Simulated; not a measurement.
# Cl8Na4Fe2, a composed functional: a self-consistent calculation at fixed positions

Program: an electronic-structure code (development build), plane waves with its own PAW datasets. The cell is a known structure type with other elements put in, then strained and with its atoms displaced. It was generated, and needn't be a real material.

## Input

Lengths are in Å, energies in eV and positions fractional. Keys for the starting density, mixing and convergence are left out.

```yaml
crystal:
  lattice:
    - [6.841578, 0.003562, 0.005744]
    - [0.006096, 11.944252, 0.014489]
    - [0.003199, 0.004716, 3.845378]
  atoms:
    - { symbol: Cl, position: [0.128279, 0.192491, 0.054836] }
    - { symbol: Cl, position: [0.867934, 0.812234, 0.009209] }
    - { symbol: Cl, position: [0.618775, 0.297807, 0.00282] }
    - { symbol: Cl, position: [0.351039, 0.696115, 0.99402] }
    - { symbol: Na, position: [0.436625, 0.170751, 0.427914] }
    - { symbol: Na, position: [0.557765, 0.805334, 0.513344] }
    - { symbol: Na, position: [0.923041, 0.312821, 0.526689] }
    - { symbol: Na, position: [0.049591, 0.672742, 0.500765] }
    - { symbol: Fe, position: [0.988772, 0.004964, 0.996571] }
    - { symbol: Fe, position: [0.484566, 0.479209, 0.972584] }
    - { symbol: Cl, position: [0.227965, 0.958268, 0.476294] }
    - { symbol: Cl, position: [0.768537, 0.018459, 0.523303] }
    - { symbol: Cl, position: [0.768895, 0.535377, 0.436168] }
    - { symbol: Cl, position: [0.240761, 0.451041, 0.527209] }
kpoints:
  mp_grid: { grid: [3, 2, 5], shift: [0.0, 0.0, 0.0] }
magnetization:
  spin_polarized: false
scf:
  occupations: { method: fermi_dirac }
  lower_state_search: "off"
hamiltonian:
  pseudopotentials: { kind: paw }
  xc: { exchange: r2scan, correlation: pbesol }
basis:
  ecutwfc: 500
```

## Result

- Free energy: -23653.3775 eV per cell, -1689.5270 eV per atom (its zero depends on the PAW datasets)
- Energy extrapolated to zero smearing: -23653.3696 eV per cell
- Valence electrons: 124
- k-points at the start of the run: 16
- Spin: not polarised

Electrons near each atom are the smooth valence density's integral over a sphere (radii in Å: Cl 1.28, Na 1.40, Fe 1.40). The spheres may overlap, only waves up to 11 Å⁻¹ are summed, and the values aren't ionic charges.

| Atom | Electrons |
|---|---|
| Cl 1 | 6.30 |
| Cl 2 | 6.28 |
| Cl 3 | 6.30 |
| Cl 4 | 6.26 |
| Na 5 | 8.28 |
| Na 6 | 8.23 |
| Na 7 | 8.25 |
| Na 8 | 8.27 |
| Fe 9 | 15.17 |
| Fe 10 | 14.93 |
| Cl 11 | 6.24 |
| Cl 12 | 6.28 |
| Cl 13 | 6.22 |
| Cl 14 | 6.24 |

Long-wave Fourier components of the smooth valence density, as its integral over the cell times exp(-iG·r), in electrons:

| h k l | d, Å | Re | Im |
|---|---|---|---|
| 0 1 0 | 11.944 | 0.80 | -1.99 |
| 1 0 0 | 6.842 | 2.88 | -0.09 |
| 0 2 0 | 5.972 | 10.2 | 2.65 |
| 1 1 0 | 5.939 | 21.5 | 4.09 |
| 1 -1 0 | 5.934 | 22.6 | 0.25 |
| 1 2 0 | 4.501 | -5.78 | -4.61 |
| 1 -2 0 | 4.497 | 12.4 | 3.69 |
| 0 3 0 | 3.981 | 1.79 | -5.60 |
| 0 0 1 | 3.845 | -2.67 | -1.68 |
| 0 1 1 | 3.663 | -1.72 | -6.20 |
| 0 1 -1 | 3.658 | 3.29 | 0.39 |
| 1 3 0 | 3.443 | 35.2 | 10.6 |
| 1 -3 0 | 3.440 | 40.9 | -5.13 |
| 2 0 0 | 3.421 | 25.8 | 6.27 |

This state isn't known to be the ground state.
